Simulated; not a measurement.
# Nd2Cu2Si2, PBE: a self-consistent calculation at fixed positions

Program: an electronic-structure code (development build), plane waves with its own PAW datasets. The cell is strained, with displaced atoms. It was generated, and needn't be a real material.

## Input

Lengths are in Å, energies in eV and positions fractional. Keys for the starting density, mixing and convergence are left out.

```yaml
crystal:
  lattice:
    - [4.352405, -0.149051, -0.031432]
    - [-2.305285, 3.694139, 0.049868]
    - [-0.0584, 0.073269, 7.684623]
  atoms:
    - { symbol: Nd, position: [0.996102, 0.978559, 0.000533] }
    - { symbol: Nd, position: [0.006244, 0.000408, 0.498155] }
    - { symbol: Cu, position: [0.328981, 0.661951, 0.237986] }
    - { symbol: Cu, position: [0.66866, 0.343657, 0.755232] }
    - { symbol: Si, position: [0.322995, 0.656774, 0.752821] }
    - { symbol: Si, position: [0.685305, 0.335848, 0.256128] }
kpoints:
  mp_grid: { grid: [5, 5, 3], shift: [0.0, 0.0, 0.0] }
magnetization:
  spin_polarized: false
scf:
  occupations: { method: fermi_dirac }
  lower_state_search: "off"
hamiltonian:
  pseudopotentials: { kind: paw }
  xc: pbe
basis:
  ecutwfc: 420
```

## Result

- Free energy: -29184.0974 eV per cell, -4864.0162 eV per atom (its zero depends on the PAW datasets)
- Energy extrapolated to zero smearing: -29183.4848 eV per cell
- Valence electrons: 74
- k-points at the start of the run: 38
- Spin: not polarised

Electrons near each atom are the smooth valence density's integral over a sphere (radii in Å: Nd 1.40, Cu 1.40, Si 1.40). The spheres may overlap, only waves up to 11 Å⁻¹ are summed, and the values aren't ionic charges.

| Atom | Electrons |
|---|---|
| Nd 1 | 11.54 |
| Nd 2 | 11.52 |
| Cu 3 | 18.68 |
| Cu 4 | 18.67 |
| Si 5 | 3.38 |
| Si 6 | 3.41 |

Long-wave Fourier components of the smooth valence density, as its integral over the cell times exp(-iG·r), in electrons:

| h k l | d, Å | Re | Im |
|---|---|---|---|
| 0 0 1 | 7.683 | 1.90 | -0.14 |
| 1 -1 0 | 3.843 | -0.43 | -1.53 |
| 0 0 2 | 3.841 | -18.5 | -0.99 |
| 1 0 0 | 3.614 | -0.54 | -0.19 |
| 0 1 0 | 3.613 | -2.84 | 1.32 |
| 1 -1 -1 | 3.467 | -25.3 | -0.61 |
| 1 -1 1 | 3.407 | 23.6 | 0.76 |
| 0 1 1 | 3.292 | 22.1 | 1.00 |
| 1 0 -1 | 3.273 | 23.1 | 0.20 |
| 1 0 1 | 3.267 | -24.7 | -0.58 |
| 0 1 -1 | 3.247 | -23.9 | 2.24 |
| 1 -1 -2 | 2.747 | 22.9 | -1.10 |
| 1 -1 2 | 2.688 | 27.6 | 0.25 |
| 0 1 2 | 2.656 | 28.9 | 1.21 |

This state isn't known to be the ground state.
